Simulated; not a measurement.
# Y8Cu7PdMg4, r2SCAN: a self-consistent calculation at fixed positions

Program: an electronic-structure code (development build), plane waves with its own PAW datasets. The cell is a crystal's, with a point defect. It was generated, and needn't be a real material.

## Input

Lengths are in Å, energies in eV and positions fractional. Keys for the starting density, mixing and convergence are left out.

```yaml
crystal:
  lattice:
    - [7.666373, -0.001173, -0.028441]
    - [-0.001173, 7.700247, 0.066828]
    - [-0.027901, 0.06556, 7.575206]
  atoms:
    - { symbol: "Y", position: [0.199756, 0.64556, 0.269889] }
    - { symbol: "Y", position: [0.144757, 0.693633, 0.776656] }
    - { symbol: "Y", position: [0.271956, 0.174459, 0.266433] }
    - { symbol: "Y", position: [0.330622, 0.167805, 0.764465] }
    - { symbol: "Y", position: [0.818513, 0.295979, 0.277273] }
    - { symbol: "Y", position: [0.844486, 0.315072, 0.743518] }
    - { symbol: "Y", position: [0.705192, 0.813191, 0.282897] }
    - { symbol: "Y", position: [0.655658, 0.844586, 0.781051] }
    - { symbol: Cu, position: [0.378369, 0.88263, 0.021593], spin: -1.0 }
    - { symbol: Cu, position: [0.391264, 0.88306, 0.517781], spin: 1.0 }
    - { symbol: Cu, position: [0.139659, 0.369176, 0.01328], spin: 1.0 }
    - { symbol: Cu, position: [0.165096, 0.391822, 0.495113], spin: 1.0 }
    - { symbol: Pd, position: [0.578301, 0.116497, 0.011584], spin: -1.0 }
    - { symbol: Cu, position: [0.621488, 0.115279, 0.502097], spin: 1.0 }
    - { symbol: Cu, position: [0.892402, 0.614351, 0.977062], spin: -1.0 }
    - { symbol: Cu, position: [0.855006, 0.609764, 0.522682], spin: 1.0 }
    - { symbol: Mg, position: [0.014867, 0.047121, 0.984989] }
    - { symbol: Mg, position: [0.005098, 0.009023, 0.501865] }
    - { symbol: Mg, position: [0.48705, 0.489968, 0.996169] }
    - { symbol: Mg, position: [0.487525, 0.507228, 0.481318] }
kpoints:
  mp_grid: { grid: [3, 3, 3], shift: [0.5, 0.5, 0.0] }
magnetization:
  spin_polarized: true
scf:
  occupations: { method: fermi_dirac, width: 0.1363 }
hamiltonian:
  pseudopotentials: { kind: paw }
  xc: r2scan
basis:
  ecutwfc: 500
```

## Result

- Free energy: -91991.4413 eV per cell, -4599.5721 eV per atom (its zero depends on the PAW datasets)
- Energy extrapolated to zero smearing: -91990.9603 eV per cell
- Valence electrons: 279
- k-points at the start of the run: 14
- Spin: collinear, with every site's spin moment under 0.01 μB

Electrons near each atom are the smooth valence density's integral over a sphere (radii in Å: Y 1.40, Cu 1.40, Pd 1.40, Mg 1.40). The spheres may overlap, only waves up to 11 Å⁻¹ are summed, and the values aren't ionic charges.

| Atom | Electrons |
|---|---|
| Y 1 | 8.85 |
| Y 2 | 8.85 |
| Y 3 | 8.95 |
| Y 4 | 8.88 |
| Y 5 | 8.82 |
| Y 6 | 8.80 |
| Y 7 | 8.80 |
| Y 8 | 8.81 |
| Cu 9 | 18.65 |
| Cu 10 | 18.54 |
| Cu 11 | 18.64 |
| Cu 12 | 18.65 |
| Pd 13 | 17.44 |
| Cu 14 | 18.59 |
| Cu 15 | 18.52 |
| Cu 16 | 18.51 |
| Mg 17 | 9.01 |
| Mg 18 | 9.00 |
| Mg 19 | 8.87 |
| Mg 20 | 8.97 |

Long-wave Fourier components of the smooth valence density, as its integral over the cell times exp(-iG·r), in electrons:

| h k l | d, Å | Re | Im |
|---|---|---|---|
| 0 1 0 | 7.699 | 0.92 | -4.99 |
| 1 0 0 | 7.666 | -4.69 | -10.9 |
| 0 0 1 | 7.574 | -3.40 | 1.93 |
| 0 1 1 | 5.447 | -4.42 | 0.10 |
| 1 -1 0 | 5.433 | -41.9 | 4.64 |
| 1 1 0 | 5.432 | -57.6 | -1.48 |
| 1 0 -1 | 5.408 | 9.70 | -12.8 |
| 1 0 1 | 5.368 | -2.02 | -5.72 |
| 0 1 -1 | 5.353 | 6.52 | -2.60 |
| 1 -1 -1 | 4.452 | -11.5 | -0.71 |
| 1 1 1 | 4.429 | -4.02 | -8.49 |
| 1 1 -1 | 4.400 | -6.23 | 1.30 |
| 1 -1 1 | 4.379 | 9.49 | -9.81 |
| 0 2 0 | 3.850 | 12.7 | -5.20 |

This state isn't known to be the ground state.
